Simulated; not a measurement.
# Ta2C, r2SCAN: a self-consistent calculation at fixed positions

Program: an electronic-structure code (development build), plane waves with its own PAW datasets. The cell is strained, with displaced atoms. It was generated, and needn't be a real material.

## Input

Lengths are in Å, energies in eV and positions fractional. Keys for the starting density, mixing and convergence are left out.

```yaml
crystal:
  lattice:
    - [3.026621, 0.007192, 0.002296]
    - [-1.507082, 2.628414, -0.019719]
    - [0.003656, -0.034151, 4.768324]
  atoms:
    - { symbol: Ta, position: [0.312819, 0.629118, 0.222093] }
    - { symbol: Ta, position: [0.64164, 0.310796, 0.727323] }
    - { symbol: C, position: [0.96563, 0.922877, 0.024536] }
kpoints:
  mp_grid: { grid: [7, 7, 4], shift: [0.0, 0.0, 0.5] }
magnetization:
  spin_polarized: false
scf:
  occupations: { method: fermi_dirac, width: 0.0656 }
  lower_state_search: "off"
hamiltonian:
  pseudopotentials: { kind: paw }
  xc: r2scan
basis:
  ecutwfc: 500
```

## Result

- Free energy: -20141.1563 eV per cell, -6713.7188 eV per atom (its zero depends on the PAW datasets)
- Energy extrapolated to zero smearing: -20141.1504 eV per cell
- Valence electrons: 30
- k-points at the start of the run: 98
- Spin: not polarised

Electrons near each atom are the smooth valence density's integral over a sphere (radii in Å: Ta 1.40, C 1.06). The spheres may overlap, only waves up to 11 Å⁻¹ are summed, and the values aren't ionic charges.

| Atom | Electrons |
|---|---|
| Ta 1 | 12.07 |
| Ta 2 | 11.51 |
| C 3 | 4.49 |

Long-wave Fourier components of the smooth valence density, as its integral over the cell times exp(-iG·r), in electrons:

| h k l | d, Å | Re | Im |
|---|---|---|---|
| 0 0 1 | 4.768 | 3.47 | -0.46 |
| 0 1 0 | 2.632 | -4.09 | -0.09 |
| 1 0 0 | 2.629 | -3.59 | -0.41 |
| 1 -1 0 | 2.618 | -2.91 | -0.28 |
| 0 0 2 | 2.384 | -7.27 | -3.56 |
| 0 1 -1 | 2.318 | -6.35 | 0.83 |
| 1 0 -1 | 2.308 | 9.25 | 0.50 |
| 1 -1 1 | 2.303 | 9.46 | 0.18 |
| 1 0 1 | 2.297 | -5.70 | -2.19 |
| 0 1 1 | 2.290 | 8.53 | 3.10 |
| 1 -1 -1 | 2.287 | -6.15 | 1.41 |
| 0 1 -2 | 1.780 | 3.24 | 0.39 |
| 1 0 -2 | 1.771 | 3.67 | 0.03 |
| 1 -1 2 | 1.770 | 3.26 | 0.13 |

This state isn't known to be the ground state.
